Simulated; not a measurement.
# Pt2F8, PBE: a self-consistent calculation at fixed positions

Program: an electronic-structure code (development build), plane waves with its own PAW datasets. The cell is strained, with displaced atoms. It was generated, and needn't be a real material.

## Input

Lengths are in Å, energies in eV and positions fractional. Keys for the starting density, mixing and convergence are left out.

```yaml
crystal:
  lattice:
    - [-0.020016, 4.608939, 2.83192]
    - [-0.001685, -4.614016, 2.840174]
    - [4.720595, -0.006929, -2.854263]
  atoms:
    - { symbol: Pt, position: [0.006154, 0.012325, 0.991819] }
    - { symbol: Pt, position: [0.727315, 0.238566, 0.495658] }
    - { symbol: F, position: [0.283643, 0.000598, 0.344663] }
    - { symbol: F, position: [0.665756, 0.947827, 0.703739] }
    - { symbol: F, position: [0.762306, 0.9936, 0.20823] }
    - { symbol: F, position: [0.732563, 0.532362, 0.833324] }
    - { symbol: F, position: [0.779647, 0.493706, 0.327297] }
    - { symbol: F, position: [0.189497, 0.474417, 0.721402] }
    - { symbol: F, position: [0.182498, 0.406671, 0.174729] }
    - { symbol: F, position: [0.25837, 0.012116, 0.811385] }
kpoints:
  mp_grid: { grid: [4, 4, 4], shift: [0.5, 0.5, 0.5] }
magnetization:
  spin_polarized: false
scf:
  occupations: { method: fermi_dirac, width: 0.086 }
  lower_state_search: "off"
hamiltonian:
  pseudopotentials: { kind: paw }
  xc: pbe
basis:
  ecutwfc: 420
```

## Result

- Free energy: -31501.2552 eV per cell, -3150.1255 eV per atom (its zero depends on the PAW datasets)
- Energy extrapolated to zero smearing: -31501.2542 eV per cell
- Valence electrons: 92
- k-points at the start of the run: 32
- Spin: not polarised

Electrons near each atom are the smooth valence density's integral over a sphere (radii in Å: Pt 1.40, F 0.96). The spheres may overlap, only waves up to 11 Å⁻¹ are summed, and the values aren't ionic charges.

| Atom | Electrons |
|---|---|
| Pt 1 | 17.85 |
| Pt 2 | 17.52 |
| F 3 | 6.70 |
| F 4 | 6.71 |
| F 5 | 6.78 |
| F 6 | 6.66 |
| F 7 | 6.72 |
| F 8 | 6.63 |
| F 9 | 6.85 |
| F 10 | 6.67 |

Long-wave Fourier components of the smooth valence density, as the integral over the cell of the density times exp(-iG·r), in electrons:

| h k l | d, Å | Re | Im |
|---|---|---|---|
| 0 0 1 | 4.710 | 0.63 | 1.47 |
| 1 -1 0 | 4.611 | -1.47 | -0.25 |
| 1 0 -1 | 4.311 | 14.0 | -10.5 |
| 0 1 -1 | 4.309 | 14.8 | 11.3 |
| 0 1 0 | 4.294 | 15.0 | -16.1 |
| 1 0 0 | 4.281 | 12.6 | 12.7 |
| 1 -1 -1 | 3.302 | 26.0 | 2.63 |
| 1 -1 1 | 3.288 | 26.0 | 4.38 |
| 1 1 -1 | 2.836 | -0.22 | 0.12 |
| 1 0 -2 | 2.643 | 8.44 | 9.31 |
| 0 1 -2 | 2.639 | 9.95 | -10.1 |
| 0 1 1 | 2.628 | 2.57 | 7.17 |
| 1 0 1 | 2.622 | 13.9 | -12.6 |
| 2 -1 -1 | 2.601 | 9.07 | 10.8 |

This state isn't known to be the ground state.
